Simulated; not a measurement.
# Pr4Sn2S10, PBE: a self-consistent calculation at fixed positions

Program: an electronic-structure code (development build), plane waves with its own PAW datasets. The cell is strained, with displaced atoms. It was generated, and needn't be a real material.

## Input

Lengths are in Å, energies in eV and positions fractional. Keys for the starting density, mixing and convergence are left out.

```yaml
crystal:
  lattice:
    - [8.021145, -0.001437, 0.014479]
    - [-0.00206, 11.453844, -0.007673]
    - [0.007307, -0.0027, 4.036507]
  atoms:
    - { symbol: Pr, position: [0.416249, 0.166146, 0.507397] }
    - { symbol: Pr, position: [0.580499, 0.83794, 0.473832] }
    - { symbol: Pr, position: [0.955806, 0.357709, 0.531501] }
    - { symbol: Pr, position: [0.048971, 0.667929, 0.513189] }
    - { symbol: Sn, position: [0.991789, 0.971705, 0.983537] }
    - { symbol: Sn, position: [0.518027, 0.508395, 0.988421] }
    - { symbol: S, position: [0.841132, 0.079198, 0.468854] }
    - { symbol: S, position: [0.203175, 0.925983, 0.535749] }
    - { symbol: S, position: [0.3172, 0.4171, 0.551951] }
    - { symbol: S, position: [0.670991, 0.56899, 0.478865] }
    - { symbol: S, position: [0.160688, 0.226654, 0.957855] }
    - { symbol: S, position: [0.856743, 0.793027, 0.940398] }
    - { symbol: S, position: [0.677905, 0.318869, 0.999217] }
    - { symbol: S, position: [0.348241, 0.688279, 0.924256] }
    - { symbol: S, position: [0.472143, 0.00091, 0.008278] }
    - { symbol: S, position: [0.012222, 0.481514, 0.973974] }
kpoints:
  mp_grid: { grid: [3, 2, 5], shift: [0.0, 0.0, 0.0] }
magnetization:
  spin_polarized: false
scf:
  occupations: { method: fermi_dirac }
  lower_state_search: "off"
hamiltonian:
  pseudopotentials: { kind: paw }
  xc: pbe
basis:
  ecutwfc: 420
```

## Result

- Free energy: -48824.6756 eV per cell, -3051.5422 eV per atom (its zero depends on the PAW datasets)
- Energy extrapolated to zero smearing: -48823.7344 eV per cell
- Valence electrons: 140
- k-points at the start of the run: 16
- Spin: not polarised

Electrons near each atom are the smooth valence density's integral over a sphere (radii in Å: Pr 1.40, Sn 1.40, S 1.32). The spheres may overlap, only waves up to 11 Å⁻¹ are summed, and the values aren't ionic charges.

| Atom | Electrons |
|---|---|
| Pr 1 | 10.31 |
| Pr 2 | 10.31 |
| Pr 3 | 10.56 |
| Pr 4 | 10.35 |
| Sn 5 | 12.24 |
| Sn 6 | 12.29 |
| S 7 | 5.20 |
| S 8 | 5.25 |
| S 9 | 5.26 |
| S 10 | 5.40 |
| S 11 | 5.27 |
| S 12 | 5.50 |
| S 13 | 5.27 |
| S 14 | 5.30 |
| S 15 | 5.37 |
| S 16 | 5.58 |

Long-wave Fourier components of the smooth valence density, as its integral over the cell times exp(-iG·r), in electrons:

| h k l | d, Å | Re | Im |
|---|---|---|---|
| 0 1 0 | 11.454 | -3.47 | 2.54 |
| 1 0 0 | 8.021 | 2.55 | -0.56 |
| 1 -1 0 | 6.571 | 8.37 | -2.77 |
| 1 1 0 | 6.569 | 0.09 | -1.23 |
| 0 2 0 | 5.727 | 11.3 | 7.03 |
| 1 -2 0 | 4.662 | 6.53 | -4.38 |
| 1 2 0 | 4.660 | -8.98 | 9.15 |
| 0 0 1 | 4.037 | -3.70 | 8.60 |
| 2 0 0 | 4.011 | 32.2 | 1.23 |
| 0 3 0 | 3.818 | 0.99 | 2.21 |
| 0 1 -1 | 3.809 | -0.76 | 3.73 |
| 0 1 1 | 3.805 | -0.79 | -1.99 |
| 2 -1 0 | 3.786 | -12.2 | 2.53 |
| 2 1 0 | 3.785 | 7.68 | 9.97 |

This state isn't known to be the ground state.
